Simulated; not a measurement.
# PdPtF6, PBEsol +U with spin-orbit coupling: a self-consistent calculation at fixed positions

Program: an electronic-structure code (development build), plane waves with its own PAW datasets. The cell is strained, with displaced atoms. It was generated, and needn't be a real material.

## Input

Lengths are in Å, energies in eV and positions fractional. Keys for the starting density, mixing and convergence are left out.

```yaml
crystal:
  lattice:
    - [5.101584, 0.020725, 0.110006]
    - [-2.532844, 4.414566, -0.077956]
    - [0.092232, -2.975053, 4.891814]
  atoms:
    - { symbol: Pd, position: [0.995987, 0.01769, 0.998927], spin: 1, spin_axis: [0.01611, -0.51955, 0.85429] }
    - { symbol: Pt, position: [0.507031, 0.977413, 0.485821] }
    - { symbol: F, position: [0.267587, 0.154726, 0.741372] }
    - { symbol: F, position: [0.566194, 0.842681, 0.744641] }
    - { symbol: F, position: [0.875325, 0.465505, 0.751516] }
    - { symbol: F, position: [0.708894, 0.837123, 0.276809] }
    - { symbol: F, position: [0.428705, 0.14939, 0.251066] }
    - { symbol: F, position: [0.102871, 0.541357, 0.267653] }
kpoints:
  mp_grid: { grid: [4, 5, 4], shift: [0.0, 0.5, 0.0] }
magnetization:
  noncollinear: true
  spin_orbit: true
scf:
  occupations: { method: gaussian, width: 0.1701 }
hamiltonian:
  pseudopotentials: { kind: paw_fr }
  xc: pbesol
  hubbard:
    projectors: all-electron-ortho-atomic
    sites: [{ species: Pd, l: d, u_eff: 3.67 }]
basis:
  ecutwfc: 420
```

## Result

- Free energy: -24120.0645 eV per cell, -3015.0081 eV per atom (its zero depends on the PAW datasets)
- Energy extrapolated to zero smearing: -24120.0645 eV per cell
- Valence electrons: 78
- k-points at the start of the run: 80
- Spin: spinor wavefunctions
- Total spin moment of the cell: about (-1.2, 1.2, 1.0) μB

Electrons near each atom are the smooth valence density's integral over a sphere (radii in Å: Pd 1.40, Pt 1.40, F 0.96). The spheres may overlap, only waves up to 11 Å⁻¹ are summed, and the values aren't ionic charges. The spin moments are the program's own, under a smooth weight round each atom that overlaps its neighbours', so an atom can show some of a neighbour's spin and they needn't add up to the total.

| Atom | Electrons | Spin moment (x, y, z), μB |
|---|---|---|
| Pd 1 | 16.80 | -0.83, 0.79, 0.66 |
| Pt 2 | 17.84 | -0.02, 0.07, 0.04 |
| F 3 | 6.68 | -0.08, 0.08, 0.06 |
| F 4 | 6.65 | -0.07, 0.07, 0.06 |
| F 5 | 6.66 | -0.05, 0.06, 0.05 |
| F 6 | 6.91 | -0.04, 0.06, 0.04 |
| F 7 | 6.62 | -0.05, 0.05, 0.04 |
| F 8 | 6.69 | -0.07, 0.07, 0.06 |

Eigenvalues of the Hubbard occupation matrices (spin and orbital together):

- Pd 1 4d: 0.24 0.26 0.97 0.98 0.99 0.99 0.99 0.99 0.99 0.99

Long-wave Fourier components of the smooth valence density, as the integral over the cell of the density times exp(-iG·r), in electrons:

| h k l | d, Å | Re | Im |
|---|---|---|---|
| 0 0 1 | 4.873 | -1.74 | -0.96 |
| 1 0 0 | 4.281 | -3.55 | 1.18 |
| 0 1 -1 | 4.247 | -2.76 | -3.23 |
| 1 -1 0 | 4.166 | -3.35 | 3.71 |
| 1 -1 1 | 3.843 | 27.2 | 0.77 |
| 0 1 0 | 3.768 | 27.1 | 0.82 |
| 1 0 -1 | 3.738 | 26.6 | -1.94 |
| 1 0 1 | 2.865 | 20.2 | 0.82 |
| 0 1 -2 | 2.833 | 21.3 | -1.18 |
| 1 -1 -1 | 2.755 | 18.1 | -2.95 |
| 1 1 -1 | 2.563 | 3.93 | -2.22 |
| 2 -1 0 | 2.549 | 4.70 | -1.97 |
| 1 -2 1 | 2.544 | 5.17 | 0.51 |
| 1 -1 2 | 2.484 | 2.74 | 1.86 |

This state isn't known to be the ground state.
